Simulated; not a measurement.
# S6Ag2Cl2Bi4, a composed functional: a self-consistent calculation at fixed positions

Program: an electronic-structure code (development build), plane waves with its own PAW datasets. The cell is disordered. It was generated, and needn't be a real material.

## Input

Lengths are in Å, energies in eV and positions fractional. Keys for the starting density, mixing and convergence are left out.

```yaml
crystal:
  lattice:
    - [8.664783, 0.712869, -0.914198]
    - [-0.315133, 6.680242, -0.987115]
    - [0.028827, 0.372844, 6.373041]
  atoms:
    - { symbol: S, position: [0.769086, 0.948473, 0.957482] }
    - { symbol: S, position: [0.055274, 0.977851, 0.4508] }
    - { symbol: Ag, position: [0.504253, 0.907153, 0.207722] }
    - { symbol: Ag, position: [0.814211, 0.609494, 0.207217] }
    - { symbol: S, position: [0.293424, 0.176818, 0.784956] }
    - { symbol: S, position: [0.362699, 0.558738, 0.931319] }
    - { symbol: S, position: [0.960335, 0.249845, 0.015136] }
    - { symbol: S, position: [0.759826, 0.195528, 0.321218] }
    - { symbol: Cl, position: [0.707987, 0.693217, 0.628885] }
    - { symbol: Cl, position: [0.228772, 0.169688, 0.212348] }
    - { symbol: Bi, position: [0.098795, 0.844743, 0.895409] }
    - { symbol: Bi, position: [0.01365, 0.416568, 0.608331] }
    - { symbol: Bi, position: [0.638758, 0.320956, 0.812419] }
    - { symbol: Bi, position: [0.444203, 0.479081, 0.387903] }
kpoints:
  mp_grid: { grid: [2, 3, 3], shift: [0.0, 0.0, 0.0] }
magnetization:
  spin_polarized: false
scf:
  occupations: { method: fermi_dirac }
  lower_state_search: "off"
hamiltonian:
  pseudopotentials: { kind: paw }
  xc: { exchange: pbe, correlation: lda }
basis:
  ecutwfc: 420
```

## Result

- Free energy: -72971.0071 eV per cell, -5212.2148 eV per atom (its zero depends on the PAW datasets)
- Energy extrapolated to zero smearing: -72970.8858 eV per cell
- Valence electrons: 148
- k-points at the start of the run: 10
- Spin: not polarised

Electrons near each atom are the smooth valence density's integral over a sphere (radii in Å: S 1.32, Ag 1.40, Cl 1.28, Bi 1.40). The spheres may overlap, only waves up to 11 Å⁻¹ are summed, and the values aren't ionic charges.

| Atom | Electrons |
|---|---|
| S 1 | 5.13 |
| S 2 | 5.03 |
| Ag 3 | 17.80 |
| Ag 4 | 17.83 |
| S 5 | 5.05 |
| S 6 | 5.13 |
| S 7 | 5.13 |
| S 8 | 5.04 |
| Cl 9 | 6.18 |
| Cl 10 | 6.20 |
| Bi 11 | 12.60 |
| Bi 12 | 12.59 |
| Bi 13 | 12.60 |
| Bi 14 | 12.60 |

Long-wave Fourier components of the smooth valence density, as its integral over the cell times exp(-iG·r), in electrons:

| h k l | d, Å | Re | Im |
|---|---|---|---|
| 1 0 0 | 8.695 | -2.26 | 14.4 |
| 0 1 0 | 6.728 | -11.0 | 1.54 |
| 0 0 1 | 6.333 | 10.1 | -13.7 |
| 1 1 0 | 5.431 | -6.71 | -13.8 |
| 1 0 -1 | 5.357 | -7.75 | -15.1 |
| 1 -1 0 | 5.217 | 4.30 | -12.4 |
| 1 0 1 | 4.910 | 8.07 | 18.3 |
| 0 1 -1 | 4.818 | 1.82 | 13.9 |
| 0 1 1 | 4.429 | 31.1 | 2.53 |
| 1 1 -1 | 4.403 | 18.9 | -20.1 |
| 2 0 0 | 4.347 | 10.2 | -2.01 |
| 1 -1 1 | 4.047 | 0.13 | -11.1 |
| 1 -1 -1 | 4.006 | -13.1 | -5.69 |
| 1 1 1 | 3.890 | -10.7 | 24.3 |

This state isn't known to be the ground state.
